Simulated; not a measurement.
# F24Cd4Pd4, r2SCAN: a self-consistent calculation at fixed positions

Program: an electronic-structure code (development build), plane waves with its own PAW datasets. The cell is a slab in vacuum. It was generated, and needn't be a real material.

## Input

Lengths are in Å, energies in eV and positions fractional. Keys for the starting density, mixing and convergence are left out.

```yaml
crystal:
  lattice:
    - [5.134411, 0.0, 0.0]
    - [2.491536, 5.082748, 0.0]
    - [0.0, 0.0, 33.41055877]
  atoms:
    - { symbol: F, position: [0.056248, 0.739001, 0.25441059] }
    - { symbol: F, position: [0.698896, 0.474841, 0.38272214] }
    - { symbol: F, position: [0.30273, 0.223331, 0.50856811] }
    - { symbol: F, position: [0.938971, 0.949981, 0.63458925] }
    - { symbol: F, position: [0.135805, 0.536917, 0.34515443] }
    - { symbol: F, position: [0.735746, 0.320165, 0.46725016] }
    - { symbol: F, position: [0.39476, 0.045689, 0.59529937] }
    - { symbol: F, position: [0.009331, 0.820308, 0.72429421] }
    - { symbol: F, position: [0.59644, 0.661015, 0.29848871] }
    - { symbol: F, position: [0.199134, 0.377292, 0.43163556] }
    - { symbol: F, position: [0.833924, 0.142535, 0.55050049] }
    - { symbol: F, position: [0.489183, 0.881438, 0.68002523] }
    - { symbol: F, position: [0.701632, 0.124443, 0.32188432] }
    - { symbol: F, position: [0.317119, 0.850564, 0.44536754] }
    - { symbol: F, position: [0.922993, 0.599654, 0.57597211] }
    - { symbol: F, position: [0.532867, 0.348294, 0.70187995] }
    - { symbol: F, position: [0.228297, 0.016144, 0.36034013] }
    - { symbol: F, position: [0.84407, 0.789985, 0.4865687] }
    - { symbol: F, position: [0.496753, 0.505603, 0.61835944] }
    - { symbol: F, position: [0.093073, 0.273629, 0.74558941] }
    - { symbol: F, position: [0.166772, 0.190869, 0.27718567] }
    - { symbol: F, position: [0.774841, 0.946252, 0.40369313] }
    - { symbol: F, position: [0.425372, 0.671046, 0.53646696] }
    - { symbol: F, position: [0.029959, 0.438989, 0.66151198] }
    - { symbol: Cd, position: [0.39061, 0.388828, 0.28503911] }
    - { symbol: Cd, position: [0.013102, 0.159584, 0.41839775] }
    - { symbol: Cd, position: [0.642848, 0.905124, 0.54341662] }
    - { symbol: Cd, position: [0.238554, 0.658201, 0.67003825] }
    - { symbol: Pd, position: [0.685099, 0.799681, 0.35316998] }
    - { symbol: Pd, position: [0.324893, 0.521914, 0.47853921] }
    - { symbol: Pd, position: [0.91771, 0.308354, 0.60211133] }
    - { symbol: Pd, position: [0.544897, 0.032757, 0.73108089] }
kpoints:
  mp_grid: { grid: [4, 4, 1], shift: [0.0, 0.5, 0.0] }
magnetization:
  spin_polarized: false
scf:
  occupations: { method: fermi_dirac, width: 0.1178 }
  lower_state_search: "off"
hamiltonian:
  pseudopotentials: { kind: paw }
  xc: r2scan
efield:
  axis: 3
  dipole_correction: true
basis:
  ecutwfc: 500
```

## Result

- Free energy: -80425.5914 eV per cell, -2513.2997 eV per atom (its zero depends on the PAW datasets)
- Energy extrapolated to zero smearing: -80425.3419 eV per cell
- Valence electrons: 320
- k-points at the start of the run: 8
- Spin: not polarised

Electrons near each atom are the smooth valence density's integral over a sphere (radii in Å: F 0.96, Cd 1.40, Pd 1.40). The spheres may overlap, only waves up to 11 Å⁻¹ are summed, and the values aren't ionic charges.

| Atom | Electrons |
|---|---|
| F 1 | 6.51 |
| F 2 | 6.64 |
| F 3 | 6.65 |
| F 4 | 6.65 |
| F 5 | 6.59 |
| F 6 | 6.70 |
| F 7 | 6.64 |
| F 8 | 6.65 |
| F 9 | 6.60 |
| F 10 | 6.74 |
| F 11 | 6.68 |
| F 12 | 6.65 |
| F 13 | 6.64 |
| F 14 | 6.69 |
| F 15 | 6.76 |
| F 16 | 6.68 |
| F 17 | 6.62 |
| F 18 | 6.63 |
| F 19 | 6.66 |
| F 20 | 6.55 |
| F 21 | 6.61 |
| F 22 | 6.67 |
| F 23 | 6.64 |
| F 24 | 6.66 |
| Cd 25 | 18.72 |
| Cd 26 | 19.11 |
| Cd 27 | 19.04 |
| Cd 28 | 19.01 |
| Pd 29 | 16.89 |
| Pd 30 | 17.03 |
| Pd 31 | 17.00 |
| Pd 32 | 16.87 |

Long-wave Fourier components of the smooth valence density, as its integral over the cell times exp(-iG·r), in electrons:

| h k l | d, Å | Re | Im |
|---|---|---|---|
| 0 0 1 | 33.411 | -200 | 5.57 |
| 0 0 2 | 16.705 | -4.06 | -0.65 |
| 0 0 3 | 11.137 | 63.5 | -5.28 |
| 0 0 4 | 8.353 | 7.38 | 1.75 |
| 0 0 5 | 6.682 | -37.7 | 3.10 |
| 0 0 6 | 5.568 | -10.8 | -0.35 |
| 0 1 0 | 5.083 | 0.60 | -3.08 |
| 0 1 1 | 5.025 | -5.53 | 12.7 |
| 0 1 -1 | 5.025 | 5.07 | -11.5 |
| 0 1 2 | 4.863 | 12.0 | 5.08 |
| 0 1 -2 | 4.863 | -6.71 | -6.37 |
| 0 0 7 | 4.773 | 34.9 | -2.21 |
| 0 1 3 | 4.624 | -11.3 | -14.4 |
| 0 1 -3 | 4.624 | -2.13 | 29.5 |

This state isn't known to be the ground state.
